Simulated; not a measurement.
# Ga4Rb2Au, PBE: a self-consistent calculation at fixed positions

Program: an electronic-structure code (development build), plane waves with its own PAW datasets. The cell is a known structure type with other elements put in, then strained and with its atoms displaced. It was generated, and needn't be a real material.

## Input

Lengths are in Å, energies in eV and positions fractional. Keys for the starting density, mixing and convergence are left out.

```yaml
crystal:
  lattice:
    - [-0.000145, 4.830954, -0.005013]
    - [4.808615, -0.000145, -0.010819]
    - [2.421523, 2.423416, -7.721324]
  atoms:
    - { symbol: Ga, position: [0.14795, 0.11966, 0.702371] }
    - { symbol: Ga, position: [0.845656, 0.861216, 0.308079] }
    - { symbol: Rb, position: [0.358194, 0.354977, 0.285863] }
    - { symbol: Rb, position: [0.687671, 0.658117, 0.73033] }
    - { symbol: Ga, position: [0.496426, 0.907141, 0.000663] }
    - { symbol: Ga, position: [0.001169, 0.523635, 0.006706] }
    - { symbol: Au, position: [0.926936, 0.929781, 0.005573] }
kpoints:
  mp_grid: { grid: [4, 4, 3], shift: [0.5, 0.0, 0.5] }
magnetization:
  spin_polarized: false
scf:
  occupations: { method: cold, width: 0.1802 }
  lower_state_search: "off"
hamiltonian:
  pseudopotentials: { kind: paw }
  xc: pbe
basis:
  ecutwfc: 420
```

## Result

- Free energy: -34809.3676 eV per cell, -4972.7668 eV per atom (its zero depends on the PAW datasets)
- Energy extrapolated to zero smearing: -34809.3670 eV per cell
- Valence electrons: 89
- k-points at the start of the run: 24
- Spin: not polarised

Electrons near each atom are the smooth valence density's integral over a sphere (radii in Å: Ga 1.40, Rb 1.40, Au 1.40). The spheres may overlap, only waves up to 11 Å⁻¹ are summed, and the values aren't ionic charges.

| Atom | Electrons |
|---|---|
| Ga 1 | 11.95 |
| Ga 2 | 11.90 |
| Rb 3 | 7.54 |
| Rb 4 | 7.56 |
| Ga 5 | 12.53 |
| Ga 6 | 12.90 |
| Au 7 | 18.79 |

Long-wave Fourier components of the smooth valence density, as its integral over the cell times exp(-iG·r), in electrons:

| h k l | d, Å | Re | Im |
|---|---|---|---|
| 0 0 1 | 7.713 | 31.1 | -0.78 |
| 1 0 1 | 4.613 | 17.3 | 7.20 |
| 1 0 0 | 4.607 | 20.1 | 7.61 |
| 0 1 1 | 4.597 | 13.8 | 15.1 |
| 0 1 0 | 4.585 | 19.9 | 15.3 |
| 0 0 2 | 3.857 | 8.36 | 0.15 |
| 1 0 2 | 3.525 | 0.85 | 2.99 |
| 0 1 2 | 3.520 | -0.31 | 11.4 |
| 1 0 -1 | 3.517 | 2.09 | 4.53 |
| 0 1 -1 | 3.504 | 1.24 | 11.0 |
| 1 -1 0 | 3.408 | 23.9 | 2.32 |
| 1 1 1 | 3.408 | 19.1 | 5.04 |
| 1 1 2 | 3.123 | -16.5 | 5.70 |
| 1 -1 -1 | 3.119 | -15.5 | 4.06 |

This state isn't known to be the ground state.
